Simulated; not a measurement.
# Cm4O4, r2SCAN: a self-consistent calculation at fixed positions

Program: an electronic-structure code (development build), plane waves with its own PAW datasets. The cell is strained, with displaced atoms. It was generated, and needn't be a real material.

## Input

Lengths are in Å, energies in eV and positions fractional. Keys for the starting density, mixing and convergence are left out.

```yaml
crystal:
  lattice:
    - [-2.552969, 0.001518, 2.553964]
    - [2.550387, -5.101504, 2.548345]
    - [2.554189, 5.108343, 2.558221]
  atoms:
    - { symbol: Cm, position: [0.046524, 0.96655, 0.021878], spin: 7.0 }
    - { symbol: Cm, position: [0.09264, 0.527868, 0.484628], spin: 7.0 }
    - { symbol: Cm, position: [0.463936, 0.018385, 0.495372], spin: 7.0 }
    - { symbol: Cm, position: [0.52339, 0.474142, 0.001785], spin: 7.0 }
    - { symbol: O, position: [0.970557, 0.220837, 0.753318], spin: 0.0 }
    - { symbol: O, position: [0.983022, 0.76651, 0.237797], spin: 0.0 }
    - { symbol: O, position: [0.500022, 0.23231, 0.208603], spin: 0.0 }
    - { symbol: O, position: [0.501924, 0.749236, 0.762405], spin: 0.0 }
kpoints:
  mp_grid: { grid: [5, 3, 3], shift: [0.5, 0.5, 0.5] }
magnetization:
  spin_polarized: true
scf:
  occupations: { method: fermi_dirac }
hamiltonian:
  pseudopotentials: { kind: paw }
  xc: r2scan
basis:
  ecutwfc: 500
```

## Result

- Free energy: -67082.1886 eV per cell, -8385.2736 eV per atom (its zero depends on the PAW datasets)
- Energy extrapolated to zero smearing: -67082.1401 eV per cell
- Valence electrons: 96
- k-points at the start of the run: 23
- Spin: collinear
- Total spin moment of the cell: about -0.2 μB

Electrons near each atom are the smooth valence density's integral over a sphere (radii in Å: Cm 1.40, O 0.95). The spheres may overlap, only waves up to 11 Å⁻¹ are summed, and the values aren't ionic charges. The spin moments are the program's own, from other spheres that don't overlap.

| Atom | Electrons | Spin moment, μB |
|---|---|---|
| Cm 1 | 15.58 | 6.01 |
| Cm 2 | 15.45 | -6.34 |
| Cm 3 | 15.45 | 6.46 |
| Cm 4 | 15.47 | -6.27 |
| O 5 | 5.64 | 0.01 |
| O 6 | 5.73 | 0.00 |
| O 7 | 5.70 | -0.01 |
| O 8 | 5.66 | 0.00 |

Long-wave Fourier components of the smooth valence density, as the integral over the cell of the density times exp(-iG·r), in electrons:

| h k l | d, Å | Re | Im |
|---|---|---|---|
| 0 0 1 | 5.900 | 2.30 | -3.88 |
| 0 1 0 | 5.890 | 2.17 | 1.66 |
| 0 1 -1 | 5.105 | -0.88 | 0.11 |
| 1 0 0 | 3.611 | -2.08 | -8.90 |
| 0 1 1 | 3.610 | 0.45 | -1.57 |
| 1 0 1 | 3.081 | -1.39 | 4.45 |
| 0 1 -2 | 3.081 | 0.02 | 4.36 |
| 1 0 -1 | 3.079 | 1.41 | 8.14 |
| 1 -1 0 | 3.079 | 0.30 | -6.95 |
| 1 1 0 | 3.078 | 3.95 | 5.18 |
| 0 2 -1 | 3.076 | -4.17 | 15.1 |
| 0 0 2 | 2.950 | 20.1 | -2.36 |
| 1 -1 1 | 2.949 | 16.7 | -9.54 |
| 1 1 -1 | 2.947 | 17.0 | -6.51 |

This state isn't known to be the ground state. An open f shell has many self-consistent states, and a run often ends in a higher one.
